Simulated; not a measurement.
# S8Rb2Bi4Cu2, r2SCAN: a self-consistent calculation at fixed positions

Program: an electronic-structure code (development build), plane waves with its own PAW datasets. The cell is a known structure type with other elements put in, then strained and with its atoms displaced. It was generated, and needn't be a real material.

## Input

Lengths are in Å, energies in eV and positions fractional. Keys for the starting density, mixing and convergence are left out.

```yaml
crystal:
  lattice:
    - [4.022265, 0.004799, 0.003727]
    - [2.002759, -6.977613, -0.029864]
    - [-0.013329, -0.065043, -14.333117]
  atoms:
    - { symbol: S, position: [0.286067, 0.467561, 0.629269] }
    - { symbol: S, position: [0.791159, 0.532905, 0.136773] }
    - { symbol: Rb, position: [0.109168, 0.805794, 0.007126] }
    - { symbol: Rb, position: [0.905949, 0.196575, 0.507178] }
    - { symbol: S, position: [0.01856, 0.001677, 0.749531] }
    - { symbol: S, position: [0.915024, 0.032254, 0.255469] }
    - { symbol: S, position: [0.242203, 0.473552, 0.368526] }
    - { symbol: S, position: [0.748939, 0.500103, 0.836478] }
    - { symbol: Bi, position: [0.370117, 0.26905, 0.81597] }
    - { symbol: Bi, position: [0.656715, 0.773311, 0.314352] }
    - { symbol: Bi, position: [0.6623, 0.757506, 0.695197] }
    - { symbol: Bi, position: [0.389427, 0.311922, 0.201582] }
    - { symbol: S, position: [0.43729, 0.208696, 0.970662] }
    - { symbol: S, position: [0.537084, 0.794157, 0.482001] }
    - { symbol: Cu, position: [0.086732, 0.693469, 0.496513] }
    - { symbol: Cu, position: [0.782266, 0.366027, 0.019015] }
kpoints:
  mp_grid: { grid: [5, 3, 2], shift: [0.0, 0.0, 0.5] }
magnetization:
  spin_polarized: false
scf:
  occupations: { method: fermi_dirac, width: 0.1392 }
  lower_state_search: "off"
hamiltonian:
  pseudopotentials: { kind: paw }
  xc: r2scan
basis:
  ecutwfc: 500
```

## Result

- Free energy: -76716.5359 eV per cell, -4794.7835 eV per atom (its zero depends on the PAW datasets)
- Energy extrapolated to zero smearing: -76716.5182 eV per cell
- Valence electrons: 164
- k-points at the start of the run: 15
- Spin: not polarised

Electrons near each atom are the smooth valence density's integral over a sphere (radii in Å: S 1.32, Rb 1.40, Bi 1.40, Cu 1.40). The spheres may overlap, only waves up to 11 Å⁻¹ are summed, and the values aren't ionic charges.

| Atom | Electrons |
|---|---|
| S 1 | 5.26 |
| S 2 | 5.53 |
| Rb 3 | 7.46 |
| Rb 4 | 7.47 |
| S 5 | 5.31 |
| S 6 | 5.36 |
| S 7 | 5.31 |
| S 8 | 5.40 |
| Bi 9 | 12.92 |
| Bi 10 | 12.75 |
| Bi 11 | 12.61 |
| Bi 12 | 12.71 |
| S 13 | 5.66 |
| S 14 | 5.66 |
| Cu 15 | 18.94 |
| Cu 16 | 18.85 |

Long-wave Fourier components of the smooth valence density, as its integral over the cell times exp(-iG·r), in electrons:

| h k l | d, Å | Re | Im |
|---|---|---|---|
| 0 0 1 | 14.333 | -2.03 | -1.91 |
| 0 0 2 | 7.166 | 7.59 | 1.24 |
| 0 1 0 | 6.980 | -24.7 | 2.19 |
| 0 1 1 | 6.298 | -6.88 | -38.1 |
| 0 1 -1 | 6.253 | -8.42 | -44.5 |
| 0 1 2 | 5.023 | -14.0 | 10.2 |
| 0 1 -2 | 4.978 | -12.1 | -1.48 |
| 0 0 3 | 4.778 | -1.49 | -6.74 |
| 0 1 3 | 3.959 | 9.28 | 13.9 |
| 0 1 -3 | 3.926 | -3.86 | 5.49 |
| 1 0 0 | 3.868 | 1.01 | 10.9 |
| 1 1 0 | 3.863 | -4.18 | 11.1 |
| 1 0 -1 | 3.738 | -14.4 | 14.2 |
| 1 1 1 | 3.730 | 11.4 | -18.5 |

This state isn't known to be the ground state.
